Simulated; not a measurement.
# F4Br4Sn4, a composed functional: a self-consistent calculation at fixed positions

Program: an electronic-structure code (development build), plane waves with its own PAW datasets. The cell is a known structure type with other elements put in, then strained and with its atoms displaced. It was generated, and needn't be a real material.

## Input

Lengths are in Å, energies in eV and positions fractional. Keys for the starting density, mixing and convergence are left out.

```yaml
crystal:
  lattice:
    - [6.401178, -0.001306, 0.005607]
    - [-0.000931, 4.61517, 0.02324]
    - [0.009278, 0.053966, 10.689876]
  atoms:
    - { symbol: F, position: [0.437121, 0.23786, 0.52007] }
    - { symbol: F, position: [0.070096, 0.763203, 0.999275] }
    - { symbol: F, position: [0.908784, 0.245166, 0.980739] }
    - { symbol: F, position: [0.579088, 0.746766, 0.47578] }
    - { symbol: Br, position: [0.385338, 0.266439, 0.86035] }
    - { symbol: Br, position: [0.088571, 0.732748, 0.358833] }
    - { symbol: Br, position: [0.907062, 0.264961, 0.643525] }
    - { symbol: Br, position: [0.60263, 0.720427, 0.133229] }
    - { symbol: Sn, position: [0.215924, 0.194506, 0.065555] }
    - { symbol: Sn, position: [0.281547, 0.759981, 0.577375] }
    - { symbol: Sn, position: [0.705123, 0.267515, 0.424076] }
    - { symbol: Sn, position: [0.771172, 0.740892, 0.918239] }
kpoints:
  mp_grid: { grid: [3, 4, 2], shift: [0.5, 0.5, 0.0] }
magnetization:
  spin_polarized: false
scf:
  occupations: { method: fermi_dirac }
  lower_state_search: "off"
hamiltonian:
  pseudopotentials: { kind: paw }
  xc:
    exchange: { pbe: { weight: 1.0, kappa: 1.261, mu: 0.1083 } }
    correlation: lyp
basis:
  ecutwfc: 420
```

## Result

- Free energy: -37787.6486 eV per cell, -3148.9707 eV per atom (its zero depends on the PAW datasets)
- Energy extrapolated to zero smearing: -37787.6486 eV per cell
- Valence electrons: 112
- k-points at the start of the run: 12
- Spin: not polarised

Electrons near each atom are the smooth valence density's integral over a sphere (radii in Å: F 0.96, Br 1.40, Sn 1.40). The spheres may overlap, only waves up to 11 Å⁻¹ are summed, and the values aren't ionic charges.

| Atom | Electrons |
|---|---|
| F 1 | 6.71 |
| F 2 | 6.69 |
| F 3 | 6.67 |
| F 4 | 6.67 |
| Br 5 | 6.13 |
| Br 6 | 6.06 |
| Br 7 | 6.06 |
| Br 8 | 6.10 |
| Sn 9 | 12.09 |
| Sn 10 | 11.97 |
| Sn 11 | 12.12 |
| Sn 12 | 12.07 |

Long-wave Fourier components of the smooth valence density, as its integral over the cell times exp(-iG·r), in electrons:

| h k l | d, Å | Re | Im |
|---|---|---|---|
| 0 0 1 | 10.690 | 0.66 | 2.20 |
| 1 0 0 | 6.401 | -1.10 | 1.16 |
| 1 0 1 | 5.496 | 21.3 | 0.82 |
| 1 0 -1 | 5.488 | 18.9 | -1.28 |
| 0 0 2 | 5.345 | 47.7 | 3.19 |
| 0 1 0 | 4.615 | 1.22 | 0.56 |
| 0 1 1 | 4.253 | 1.07 | -0.32 |
| 0 1 -1 | 4.221 | 5.28 | 0.60 |
| 1 0 2 | 4.106 | -25.0 | 0.19 |
| 1 0 -2 | 4.099 | 22.4 | -0.54 |
| 1 -1 0 | 3.744 | 1.10 | -6.33 |
| 1 1 0 | 3.743 | 1.46 | -5.16 |
| 0 0 3 | 3.563 | 2.03 | 1.69 |
| 1 1 1 | 3.543 | -24.8 | -4.51 |

This state isn't known to be the ground state.
